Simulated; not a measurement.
# U, PBE +U with spin-orbit coupling: a self-consistent calculation at fixed positions

Program: an electronic-structure code (development build), plane waves with its own PAW datasets. The cell is a known structure type with other elements put in, at an estimated volume. It was generated, and needn't be a real material.

## Input

Lengths are in Å, energies in eV and positions fractional. Keys for the starting density, mixing and convergence are left out.

```yaml
crystal:
  lattice:
    - [-1.77158, 1.77158, 1.77158]
    - [1.77158, -1.77158, 1.77158]
    - [1.77158, 1.77158, -1.77158]
  atoms:
    - { symbol: U, position: [0.0, 0.0, 0.0], spin: 2, spin_axis: [-0.57735, 0.57735, 0.57735] }
kpoints:
  mp_grid: { grid: [7, 7, 7], shift: [0.5, 0.5, 0.5] }
magnetization:
  noncollinear: true
  spin_orbit: true
scf:
  occupations: { method: fermi_dirac, width: 0.0912 }
hamiltonian:
  pseudopotentials: { kind: paw_fr }
  xc: pbe
  hubbard:
    projectors: all-electron-ortho-atomic
    sites: [{ species: U, l: f, u_eff: 6.17 }]
basis:
  ecutwfc: 420
```

## Result

- Free energy: -14171.8714 eV per cell, -14171.8714 eV per atom (its zero depends on the PAW datasets)
- Energy extrapolated to zero smearing: -14171.8591 eV per cell
- Valence electrons: 14
- k-points at the start of the run: 44
- Spin: spinor wavefunctions
- Total spin moment of the cell: about (-0.6, 0.6, 0.6) μB

Electrons near each atom are the smooth valence density's integral over a sphere (radii in Å: U 1.40). The spheres may overlap, only waves up to 11 Å⁻¹ are summed, and the values aren't ionic charges. The spin moments are the program's own, under a smooth weight round each atom that overlaps its neighbours', so an atom can show some of a neighbour's spin and they needn't add up to the total.

| Atom | Electrons | Spin moment (x, y, z), μB |
|---|---|---|
| U 1 | 11.28 | -0.49, 0.49, 0.49 |

Eigenvalues of the Hubbard occupation matrices (spin and orbital together):

- U 1 5f: 0.01 0.02 0.02 0.02 0.03 0.03 0.03 0.04 0.04 0.04 0.05 0.05 0.96 0.97

Long-wave Fourier components of the smooth valence density, as the integral over the cell of the density times exp(-iG·r), in electrons:

| h k l | d, Å | Re | Im |
|---|---|---|---|
| 0 0 1 | 2.505 | 3.73 | 0.00 |
| 0 1 0 | 2.505 | 3.73 | 0.00 |
| 0 1 -1 | 2.505 | 3.73 | 0.00 |
| 1 0 0 | 2.505 | 3.73 | 0.00 |
| 1 0 -1 | 2.505 | 3.73 | 0.00 |
| 1 -1 0 | 2.505 | 3.73 | 0.00 |
| 1 1 -1 | 1.772 | 1.07 | 0.00 |
| 1 -1 1 | 1.772 | 1.07 | 0.00 |
| 1 -1 -1 | 1.772 | 1.07 | 0.00 |
| 0 1 1 | 1.446 | 0.13 | 0.00 |
| 0 1 -2 | 1.446 | 0.13 | 0.00 |
| 0 2 -1 | 1.446 | 0.13 | 0.00 |
| 1 0 1 | 1.446 | 0.16 | 0.00 |
| 1 0 -2 | 1.446 | 0.16 | 0.00 |

This state isn't known to be the ground state. An open f shell has many self-consistent states, and a run often ends in a higher one.
